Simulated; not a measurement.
# Sn2Lu2Ag2, PBE: a self-consistent calculation at fixed positions

Program: an electronic-structure code (development build), plane waves with its own PAW datasets. The cell is strained, with displaced atoms. It was generated, and needn't be a real material.

## Input

Lengths are in Å, energies in eV and positions fractional. Keys for the starting density, mixing and convergence are left out.

```yaml
crystal:
  lattice:
    - [4.655692, 0.000268, -0.012829]
    - [-2.327614, 4.04646, 0.022251]
    - [-0.020017, 0.028532, 7.308642]
  atoms:
    - { symbol: Sn, position: [0.335061, 0.671695, 0.27425] }
    - { symbol: Sn, position: [0.673126, 0.326451, 0.785577] }
    - { symbol: Lu, position: [0.010978, 0.007484, 0.997242] }
    - { symbol: Lu, position: [0.00469, 0.994607, 0.50245] }
    - { symbol: Ag, position: [0.344479, 0.689748, 0.684415] }
    - { symbol: Ag, position: [0.653768, 0.325016, 0.186895] }
kpoints:
  mp_grid: { grid: [5, 5, 3], shift: [0.5, 0.5, 0.5] }
magnetization:
  spin_polarized: false
scf:
  occupations: { method: fermi_dirac }
  lower_state_search: "off"
hamiltonian:
  pseudopotentials: { kind: paw }
  xc: pbe
basis:
  ecutwfc: 420
```

## Result

- Free energy: -56697.3004 eV per cell, -9449.5501 eV per atom (its zero depends on the PAW datasets)
- Energy extrapolated to zero smearing: -56697.2805 eV per cell
- Valence electrons: 116
- k-points at the start of the run: 38
- Spin: not polarised

Electrons near each atom are the smooth valence density's integral over a sphere (radii in Å: Sn 1.40, Lu 1.40, Ag 1.40). The spheres may overlap, only waves up to 11 Å⁻¹ are summed, and the values aren't ionic charges.

| Atom | Electrons |
|---|---|
| Sn 1 | 12.40 |
| Sn 2 | 12.41 |
| Lu 3 | 22.81 |
| Lu 4 | 22.79 |
| Ag 5 | 18.21 |
| Ag 6 | 18.22 |

Long-wave Fourier components of the smooth valence density, as the integral over the cell of the density times exp(-iG·r), in electrons:

| h k l | d, Å | Re | Im |
|---|---|---|---|
| 0 0 1 | 7.308 | 0.63 | 0.48 |
| 0 1 0 | 4.046 | 17.7 | 0.26 |
| 1 0 0 | 4.036 | 12.7 | -1.79 |
| 1 -1 0 | 4.035 | 12.9 | -2.16 |
| 0 0 2 | 3.654 | 0.50 | -13.6 |
| 0 1 1 | 3.552 | -7.99 | -12.8 |
| 1 -1 -1 | 3.546 | 6.86 | -10.7 |
| 1 0 -1 | 3.534 | -5.57 | 10.2 |
| 1 0 1 | 3.532 | 5.16 | 12.7 |
| 0 1 -1 | 3.528 | 6.64 | -16.5 |
| 1 -1 1 | 3.520 | -6.46 | -12.4 |
| 0 1 2 | 2.723 | 46.8 | 3.84 |
| 1 -1 -2 | 2.720 | 47.5 | -7.08 |
| 1 0 -2 | 2.710 | 49.0 | -8.48 |

This state isn't known to be the ground state.
